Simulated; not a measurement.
# EuPd3B, PBE +U: a self-consistent calculation at fixed positions

Program: an electronic-structure code (development build), plane waves with its own PAW datasets. The cell is strained, with displaced atoms. It was generated, and needn't be a real material.

## Input

Lengths are in Å, energies in eV and positions fractional. Keys for the starting density, mixing and convergence are left out.

```yaml
crystal:
  lattice:
    - [4.129873, -0.008331, -0.00817]
    - [-0.008331, 4.122171, -0.014831]
    - [-0.00817, -0.014831, 4.099492]
  atoms:
    - { symbol: Eu, position: [0.991565, 0.997684, 0.994692] }
    - { symbol: Pd, position: [0.99454, 0.487212, 0.504269] }
    - { symbol: Pd, position: [0.504818, 0.0105, 0.507516] }
    - { symbol: Pd, position: [0.508685, 0.497583, 0.993963] }
    - { symbol: B, position: [0.498448, 0.491384, 0.501874] }
kpoints:
  mp_grid: { grid: [4, 5, 5], shift: [0.0, 0.5, 0.0] }
magnetization:
  spin_polarized: true
scf:
  occupations: { method: fermi_dirac }
hamiltonian:
  pseudopotentials: { kind: paw }
  xc: pbe
  hubbard:
    projectors: all-electron-ortho-atomic
    sites: [{ species: Eu, l: f, u_eff: 7.45 }]
basis:
  ecutwfc: 420
```

## Result

- Free energy: -29841.6694 eV per cell, -5968.3339 eV per atom (its zero depends on the PAW datasets)
- Energy extrapolated to zero smearing: -29841.6167 eV per cell
- Valence electrons: 74
- k-points at the start of the run: 51
- Spin: collinear
- Total spin moment of the cell: about 7.1 μB

Electrons near each atom are the smooth valence density's integral over a sphere (radii in Å: Eu 1.40, Pd 1.40, B 1.15). The spheres may overlap, only waves up to 11 Å⁻¹ are summed, and the values aren't ionic charges. The spin moments are the program's own, from other spheres that don't overlap.

| Atom | Electrons | Spin moment, μB |
|---|---|---|
| Eu 1 | 15.19 | 6.84 |
| Pd 2 | 17.71 | 0.00 |
| Pd 3 | 17.72 | 0.00 |
| Pd 4 | 17.72 | -0.01 |
| B 5 | 3.55 | 0.00 |

Eigenvalues of the Hubbard occupation matrices (spin up; spin down):

- Eu 1 4f: 0.99 0.99 0.99 0.99 0.99 0.99 1.00; 0.00 0.00 0.00 0.00 0.00 0.00 0.00

Long-wave Fourier components of the smooth valence density, as its integral over the cell times exp(-iG·r), in electrons:

| h k l | d, Å | Re | Im |
|---|---|---|---|
| 1 0 0 | 4.130 | -3.77 | 2.33 |
| 0 1 0 | 4.122 | -3.76 | -2.22 |
| 0 0 1 | 4.099 | -3.77 | 2.02 |
| 1 -1 0 | 2.923 | -0.52 | -0.38 |
| 0 1 -1 | 2.917 | -0.57 | 1.62 |
| 1 0 -1 | 2.915 | -0.44 | 0.77 |
| 1 1 0 | 2.912 | -0.41 | 0.08 |
| 1 0 1 | 2.904 | -0.58 | 0.04 |
| 0 1 1 | 2.896 | -0.46 | 1.80 |
| 1 -1 1 | 2.383 | 34.7 | -0.46 |
| 1 1 -1 | 2.383 | 34.7 | 0.32 |
| 1 -1 -1 | 2.378 | 34.6 | -0.33 |
| 1 1 1 | 2.365 | 34.3 | 0.19 |
| 2 0 0 | 2.065 | 30.0 | -0.09 |

This state isn't known to be the ground state.
